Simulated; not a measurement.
# F2Al2Ge2, PBE: a self-consistent calculation at fixed positions

Program: an electronic-structure code (development build), plane waves with its own PAW datasets. The cell is a known structure type with other elements put in, then strained and with its atoms displaced. It was generated, and needn't be a real material.

## Input

Lengths are in Å, energies in eV and positions fractional. Keys for the starting density, mixing and convergence are left out.

```yaml
crystal:
  lattice:
    - [-0.078141, 3.652549, 0.057132]
    - [3.811202, -0.078141, -0.011553]
    - [1.886415, 1.688875, -6.764862]
  atoms:
    - { symbol: F, position: [0.529243, 0.573908, 0.832181] }
    - { symbol: F, position: [0.392258, 0.847891, 0.30747] }
    - { symbol: Al, position: [0.137788, 0.12752, 0.658541] }
    - { symbol: Al, position: [0.878301, 0.376508, 0.169235] }
    - { symbol: Ge, position: [0.031793, 0.998377, 0.983599] }
    - { symbol: Ge, position: [0.739695, 0.21649, 0.491496] }
kpoints:
  mp_grid: { grid: [5, 5, 3], shift: [0.5, 0.5, 0.5] }
magnetization:
  spin_polarized: false
scf:
  occupations: { method: fermi_dirac }
  lower_state_search: "off"
hamiltonian:
  pseudopotentials: { kind: paw }
  xc: pbe
basis:
  ecutwfc: 420
```

## Result

- Free energy: -11275.8014 eV per cell, -1879.3002 eV per atom (its zero depends on the PAW datasets)
- Energy extrapolated to zero smearing: -11275.7337 eV per cell
- Valence electrons: 48
- k-points at the start of the run: 38
- Spin: not polarised

Electrons near each atom are the smooth valence density's integral over a sphere (radii in Å: F 0.96, Al 1.40, Ge 1.40). The spheres may overlap, only waves up to 11 Å⁻¹ are summed, and the values aren't ionic charges.

| Atom | Electrons |
|---|---|
| F 1 | 6.60 |
| F 2 | 6.60 |
| Al 3 | 2.75 |
| Al 4 | 2.44 |
| Ge 5 | 13.17 |
| Ge 6 | 13.42 |

Long-wave Fourier components of the smooth valence density, as its integral over the cell times exp(-iG·r), in electrons:

| h k l | d, Å | Re | Im |
|---|---|---|---|
| 0 0 1 | 6.785 | 0.72 | 0.13 |
| 0 1 1 | 3.672 | 5.54 | 4.68 |
| 0 1 0 | 3.662 | 11.1 | -4.34 |
| 1 0 0 | 3.551 | 0.65 | 5.81 |
| 1 0 1 | 3.498 | 7.26 | -9.84 |
| 0 0 2 | 3.393 | 12.3 | 10.8 |
| 0 1 2 | 2.921 | 6.76 | -13.6 |
| 0 1 -1 | 2.906 | 1.95 | 14.9 |
| 1 0 -1 | 2.883 | 11.7 | -9.38 |
| 1 0 2 | 2.799 | 14.7 | 3.46 |
| 1 -1 0 | 2.692 | -0.07 | 2.31 |
| 1 1 1 | 2.582 | 0.24 | -0.15 |
| 1 -1 -1 | 2.524 | 20.5 | -13.1 |
| 1 -1 1 | 2.480 | 21.0 | 7.33 |

This state isn't known to be the ground state.
